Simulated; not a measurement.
# Tb, PBE: a self-consistent calculation at fixed positions

Program: an electronic-structure code (development build), plane waves with its own PAW datasets. The cell is a known structure type with other elements put in, at an estimated volume. It was generated, and needn't be a real material.

## Input

Lengths are in Å, energies in eV and positions fractional. Keys for the starting density, mixing and convergence are left out.

```yaml
crystal:
  lattice:
    - [-1.97057, 1.97057, 1.97057]
    - [1.97057, -1.97057, 1.97057]
    - [1.97057, 1.97057, -1.97057]
  atoms:
    - { symbol: Tb, position: [0.0, 0.0, 0.0] }
kpoints:
  mp_grid: { grid: [6, 6, 6], shift: [0.0, 0.0, 0.0] }
magnetization:
  spin_polarized: false
scf:
  occupations: { method: cold, width: 0.1147 }
  lower_state_search: "off"
hamiltonian:
  pseudopotentials: { kind: paw }
  xc: pbe
basis:
  ecutwfc: 420
```

## Result

- Free energy: -9938.2695 eV per cell, -9938.2695 eV per atom (its zero depends on the PAW datasets)
- Energy extrapolated to zero smearing: -9938.2614 eV per cell
- Valence electrons: 19
- k-points at the start of the run: 16
- Spin: not polarised

Electrons near each atom are the smooth valence density's integral over a sphere (radii in Å: Tb 1.40). The spheres may overlap, only waves up to 11 Å⁻¹ are summed, and the values aren't ionic charges.

| Atom | Electrons |
|---|---|
| Tb 1 | 16.92 |

Long-wave Fourier components of the smooth valence density, as its integral over the cell times exp(-iG·r), in electrons:

| h k l | d, Å | Re | Im |
|---|---|---|---|
| 1 0 0 | 2.787 | 11.0 | 0.00 |
| 0 0 1 | 2.787 | 11.0 | 0.00 |
| 0 1 0 | 2.787 | 11.0 | 0.00 |
| 0 1 -1 | 2.787 | 11.0 | 0.00 |
| 1 0 -1 | 2.787 | 11.0 | 0.00 |
| 1 -1 0 | 2.787 | 11.0 | 0.00 |
| 1 1 -1 | 1.971 | 7.68 | 0.00 |
| 1 -1 1 | 1.971 | 7.68 | 0.00 |
| 1 -1 -1 | 1.971 | 7.68 | 0.00 |
| 1 1 0 | 1.609 | 5.43 | 0.00 |
| 1 0 1 | 1.609 | 5.43 | 0.00 |
| 1 1 -2 | 1.609 | 5.43 | 0.00 |
| 2 0 -1 | 1.609 | 5.43 | 0.00 |
| 0 1 1 | 1.609 | 5.43 | 0.00 |

A later search on this cell and these settings reached a state 5.1 meV per atom lower, so the state above isn't the ground state.
